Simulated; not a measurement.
# Pb6C2N, a composed functional: a self-consistent calculation at fixed positions

Program: an electronic-structure code (development build), plane waves with its own PAW datasets. The cell is a crystal's, with a point defect. It was generated, and needn't be a real material.

## Input

Lengths are in Å, energies in eV and positions fractional. Keys for the starting density, mixing and convergence are left out.

```yaml
crystal:
  lattice:
    - [9.560875, 0.005406, 0.180454]
    - [0.002703, 4.684489, -0.00985]
    - [0.090227, -0.00985, 4.867405]
  atoms:
    - { symbol: Pb, position: [0.995622, 0.504045, 0.502986] }
    - { symbol: Pb, position: [0.507071, 0.49494, 0.536754] }
    - { symbol: Pb, position: [0.258657, 0.007485, 0.486391] }
    - { symbol: Pb, position: [0.742175, 0.969374, 0.481169] }
    - { symbol: Pb, position: [0.236475, 0.50565, 0.00737] }
    - { symbol: Pb, position: [0.751177, 0.504368, 0.980541] }
    - { symbol: C, position: [0.989053, 0.002883, 0.994769] }
    - { symbol: C, position: [0.502431, 0.990135, 0.970115] }
    - { symbol: "N", position: [0.992659, 0.050267, 0.641535] }
kpoints:
  mp_grid: { grid: [2, 4, 4], shift: [0.5, 0.5, 0.0] }
magnetization:
  spin_polarized: false
scf:
  occupations: { method: gaussian, width: 0.0705 }
  lower_state_search: "off"
hamiltonian:
  pseudopotentials: { kind: paw }
  xc: { exchange: { slater: 0.48, pbe: 0.52 }, correlation: lyp }
basis:
  ecutwfc: 420
```

## Result

- Free energy: -71044.3143 eV per cell, -7893.8127 eV per atom (its zero depends on the PAW datasets)
- Energy extrapolated to zero smearing: -71044.3063 eV per cell
- Valence electrons: 97
- k-points at the start of the run: 16
- Spin: not polarised

Electrons near each atom are the smooth valence density's integral over a sphere (radii in Å: Pb 1.40, C 1.06, N 1.02). The spheres may overlap, only waves up to 11 Å⁻¹ are summed, and the values aren't ionic charges.

| Atom | Electrons |
|---|---|
| Pb 1 | 12.04 |
| Pb 2 | 11.95 |
| Pb 3 | 11.94 |
| Pb 4 | 11.97 |
| Pb 5 | 11.94 |
| Pb 6 | 11.96 |
| C 7 | 3.19 |
| C 8 | 3.02 |
| N 9 | 4.65 |

Long-wave Fourier components of the smooth valence density, as its integral over the cell times exp(-iG·r), in electrons:

| h k l | d, Å | Re | Im |
|---|---|---|---|
| 1 0 0 | 9.556 | 4.64 | 1.52 |
| 0 0 1 | 4.865 | -17.3 | 5.25 |
| 2 0 0 | 4.778 | -10.2 | -1.14 |
| 0 1 0 | 4.684 | -10.6 | 0.95 |
| 1 0 1 | 4.402 | -2.59 | 0.05 |
| 1 0 -1 | 4.271 | 0.65 | -1.19 |
| 1 1 0 | 4.208 | -0.26 | -1.43 |
| 1 -1 0 | 4.204 | 4.13 | 0.47 |
| 2 0 1 | 3.474 | -14.2 | 5.47 |
| 0 1 -1 | 3.381 | -14.8 | 1.36 |
| 0 1 1 | 3.367 | -12.6 | -0.98 |
| 2 1 0 | 3.347 | -7.56 | -0.50 |
| 2 0 -1 | 3.347 | -13.4 | -7.40 |
| 2 -1 0 | 3.343 | -8.20 | 4.95 |

This state isn't known to be the ground state.
